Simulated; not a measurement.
# K2PrF6Na, PBE +U: a self-consistent calculation at fixed positions

Program: an electronic-structure code (development build), plane waves with its own PAW datasets. The cell is a known structure type with other elements put in, at an estimated volume. It was generated, and needn't be a real material.

## Input

Lengths are in Å, energies in eV and positions fractional. Keys for the starting density, mixing and convergence are left out.

```yaml
crystal:
  lattice:
    - [0.0, 4.380138, 4.380138]
    - [4.380138, 0.0, 4.380138]
    - [4.380138, 4.380138, 0.0]
  atoms:
    - { symbol: K, position: [0.25, 0.25, 0.25] }
    - { symbol: K, position: [0.75, 0.75, 0.75] }
    - { symbol: Pr, position: [0.0, 0.0, 0.0], spin: 2.0 }
    - { symbol: F, position: [0.7658, 0.2342, 0.2342] }
    - { symbol: F, position: [0.2342, 0.7658, 0.2342] }
    - { symbol: F, position: [0.2342, 0.7658, 0.7658] }
    - { symbol: F, position: [0.7658, 0.2342, 0.7658] }
    - { symbol: F, position: [0.2342, 0.2342, 0.7658] }
    - { symbol: F, position: [0.7658, 0.7658, 0.2342] }
    - { symbol: Na, position: [0.5, 0.5, 0.5] }
kpoints:
  mp_grid: { grid: [4, 4, 4], shift: [0.0, 0.0, 0.0] }
magnetization:
  spin_polarized: true
  magnetic_field: 137.97
scf:
  occupations: { method: fermi_dirac }
hamiltonian:
  pseudopotentials: { kind: paw }
  xc: pbe
  hubbard:
    projectors: all-electron-ortho-atomic
    sites: [{ species: Pr, l: f, u: 7.18, j: 0.42 }]
basis:
  ecutwfc: 420
```

## Result

- Free energy: -16358.8481 eV per cell, -1635.8848 eV per atom (its zero depends on the PAW datasets)
- Energy extrapolated to zero smearing: -16358.8481 eV per cell
- Valence electrons: 82
- k-points at the start of the run: 36 (the crystal's symmetry wasn't imposed)
- Spin: collinear
- Total spin moment of the cell: about 2.0 μB

Electrons near each atom are the smooth valence density's integral over a sphere (radii in Å: K 1.40, Pr 1.40, F 0.96, Na 1.40). The spheres may overlap, only waves up to 11 Å⁻¹ are summed, and the values aren't ionic charges. The spin moments are the program's own, from other spheres that don't overlap.

| Atom | Electrons | Spin moment, μB |
|---|---|---|
| K 1 | 7.78 | 0.00 |
| K 2 | 7.78 | 0.00 |
| Pr 3 | 11.33 | 1.80 |
| F 4 | 6.77 | 0.00 |
| F 5 | 6.77 | 0.00 |
| F 6 | 6.77 | 0.00 |
| F 7 | 6.77 | 0.00 |
| F 8 | 6.77 | 0.00 |
| F 9 | 6.77 | 0.00 |
| Na 10 | 8.40 | 0.00 |

Eigenvalues of the Hubbard occupation matrices (spin up; spin down):

- Pr 3 4f: 0.01 0.01 0.02 0.04 0.04 1.00 1.00; 0.00 0.01 0.01 0.01 0.03 0.03 0.03

Long-wave Fourier components of the smooth valence density, as its integral over the cell times exp(-iG·r), in electrons:

| h k l | d, Å | Re | Im |
|---|---|---|---|
| 0 0 1 | 5.058 | 5.34 | 0.00 |
| 0 1 0 | 5.058 | 5.35 | 0.00 |
| 1 0 0 | 5.058 | 5.34 | 0.00 |
| 1 1 1 | 5.058 | 5.34 | 0.00 |
| 0 1 1 | 4.380 | 16.0 | 0.00 |
| 1 0 1 | 4.380 | 16.0 | 0.00 |
| 1 1 0 | 4.380 | 16.0 | 0.00 |
| 1 2 1 | 3.097 | 12.3 | 0.00 |
| 2 1 1 | 3.097 | 12.3 | 0.00 |
| 0 1 -1 | 3.097 | 12.3 | 0.00 |
| 1 0 -1 | 3.097 | 12.3 | 0.00 |
| 1 1 2 | 3.097 | 12.3 | 0.00 |
| 1 -1 0 | 3.097 | 12.3 | 0.00 |
| 0 1 2 | 2.641 | -2.55 | 0.00 |

This state isn't known to be the ground state. An open f shell has many self-consistent states, and a run often ends in a higher one.
